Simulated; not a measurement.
# NiO2, a composed functional: a self-consistent calculation at fixed positions

Program: an electronic-structure code (development build), plane waves with its own PAW datasets. The cell is a known structure type with other elements put in, at an estimated volume. It was generated, and needn't be a real material.

## Input

Lengths are in Å, energies in eV and positions fractional. Keys for the starting density, mixing and convergence are left out.

```yaml
crystal:
  lattice:
    - [2.620847, 0.0, 0.0]
    - [-1.310423, 2.269723, 0.0]
    - [0.0, 0.0, 4.323919]
  atoms:
    - { symbol: Ni, position: [0.0, 0.0, 0.0], spin: 2.0 }
    - { symbol: O, position: [0.33333, 0.66667, 0.25] }
    - { symbol: O, position: [0.66667, 0.33333, 0.75] }
kpoints:
  mp_grid: { grid: [5, 5, 3], shift: [0, 0, 0] }
magnetization:
  spin_polarized: true
scf:
  occupations: { method: fermi_dirac }
hamiltonian:
  pseudopotentials: { kind: paw }
  xc:
    exchange: pbe
    correlation: pbe
    exx: { coeff: 0.119, omega: 0.287 }
basis:
  ecutwfc: 420
```

## Result

The hybrid ran on the mesh above. Its free energy and density were then corrected to a 8×8×4 mesh, by adding the change that a PBE run showed between the two meshes.

- Free energy: -6969.7936 eV per cell, -2323.2645 eV per atom (its zero depends on the PAW datasets)
- Valence electrons: 30
- k-points at the start of the run: 12
- Spin: collinear, with every site's spin moment under 0.01 μB

Electrons near each atom are the smooth valence density's integral over a sphere (radii in Å: Ni 1.38, O 0.95). The spheres may overlap, only waves up to 11 Å⁻¹ are summed, and the values aren't ionic charges.

| Atom | Electrons |
|---|---|
| Ni 1 | 19.48 |
| O 2 | 5.64 |
| O 3 | 5.64 |

Long-wave Fourier components of the smooth valence density, as its integral over the cell times exp(-iG·r), in electrons:

| h k l | d, Å | Re | Im |
|---|---|---|---|
| 0 0 1 | 4.324 | 15.2 | 0.00 |
| 0 1 0 | 2.270 | 7.96 | 0.00 |
| 1 -1 0 | 2.270 | 7.96 | 0.00 |
| 1 0 0 | 2.270 | 7.96 | 0.00 |
| 0 0 2 | 2.162 | 4.56 | 0.00 |
| 0 1 1 | 2.010 | 15.6 | 0.00 |
| 0 1 -1 | 2.010 | 5.25 | 0.00 |
| 1 0 1 | 2.010 | 5.25 | 0.00 |
| 1 0 -1 | 2.010 | 15.6 | 0.00 |
| 1 -1 1 | 2.010 | 15.6 | 0.00 |
| 1 -1 -1 | 2.010 | 5.25 | 0.00 |
| 0 1 2 | 1.565 | 10.1 | 0.00 |
| 0 1 -2 | 1.565 | 10.2 | 0.00 |
| 1 -1 2 | 1.565 | 10.1 | 0.00 |

This state isn't known to be the ground state.
